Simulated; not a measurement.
# Co2N4C2, r2SCAN: a self-consistent calculation at fixed positions

Program: an electronic-structure code (development build), plane waves with its own PAW datasets. The cell is a slab in vacuum. It was generated, and needn't be a real material.

## Input

Lengths are in Å, energies in eV and positions fractional. Keys for the starting density, mixing and convergence are left out.

```yaml
crystal:
  lattice:
    - [3.206569, 0.0, 0.0]
    - [0.041251, 9.399566, 0.0]
    - [0.0, 0.0, 18.87069456]
  atoms:
    - { symbol: Co, position: [0.42241, 0.498544, 0.54956613], spin: 3.0 }
    - { symbol: Co, position: [0.403881, 0.003549, 0.54837901], spin: -3.0 }
    - { symbol: "N", position: [0.907145, 0.383641, 0.50126746] }
    - { symbol: "N", position: [0.41526, 0.877574, 0.45151136] }
    - { symbol: "N", position: [0.914073, 0.121063, 0.49889889] }
    - { symbol: "N", position: [0.41838, 0.615228, 0.45174292] }
    - { symbol: C, position: [0.913659, 0.247132, 0.49961343] }
    - { symbol: C, position: [0.412508, 0.752038, 0.45043387] }
kpoints:
  mp_grid: { grid: [6, 2, 1], shift: [0.0, 0.0, 0.0] }
magnetization:
  spin_polarized: true
scf:
  occupations: { method: cold, width: 0.0206 }
hamiltonian:
  pseudopotentials: { kind: paw }
  xc: r2scan
efield:
  axis: 3
  dipole_correction: true
  amplitude: -0.033
basis:
  ecutwfc: 500
```

## Result

- Free energy: -12297.2818 eV per cell, -1537.1602 eV per atom (its zero depends on the PAW datasets)
- Energy extrapolated to zero smearing: -12297.2818 eV per cell
- Valence electrons: 62
- k-points at the start of the run: 8
- Spin: collinear
- Total spin moment of the cell: about 0.7 μB

Electrons near each atom are the smooth valence density's integral over a sphere (radii in Å: Co 1.39, N 1.02, C 1.06). The spheres may overlap, only waves up to 11 Å⁻¹ are summed, and the values aren't ionic charges. The spin moments are the program's own, from other spheres that don't overlap.

| Atom | Electrons | Spin moment, μB |
|---|---|---|
| Co 1 | 15.98 | 2.41 |
| Co 2 | 15.90 | -2.46 |
| N 3 | 5.18 | 0.02 |
| N 4 | 5.28 | 0.13 |
| N 5 | 5.39 | -0.03 |
| N 6 | 5.02 | 0.29 |
| C 7 | 5.18 | 0.00 |
| C 8 | 5.20 | -0.04 |

Long-wave Fourier components of the smooth valence density, as the integral over the cell of the density times exp(-iG·r), in electrons:

| h k l | d, Å | Re | Im |
|---|---|---|---|
| 0 0 1 | 18.871 | -59.1 | 5.87 |
| 0 0 2 | 9.435 | 50.9 | -10.9 |
| 0 1 0 | 9.400 | -0.13 | -0.53 |
| 0 1 1 | 8.414 | 3.29 | 0.86 |
| 0 1 -1 | 8.414 | -3.09 | 1.09 |
| 0 1 2 | 6.659 | -5.90 | -1.98 |
| 0 1 -2 | 6.659 | 5.87 | -2.43 |
| 0 0 3 | 6.290 | -39.0 | 14.6 |
| 0 1 3 | 5.228 | 7.56 | 3.63 |
| 0 1 -3 | 5.228 | -7.80 | 4.21 |
| 0 0 4 | 4.718 | 25.4 | -16.6 |
| 0 2 0 | 4.700 | 24.7 | -0.33 |
| 0 2 1 | 4.561 | -23.2 | 9.68 |
| 0 2 -1 | 4.561 | -23.4 | -9.03 |

This state isn't known to be the ground state.
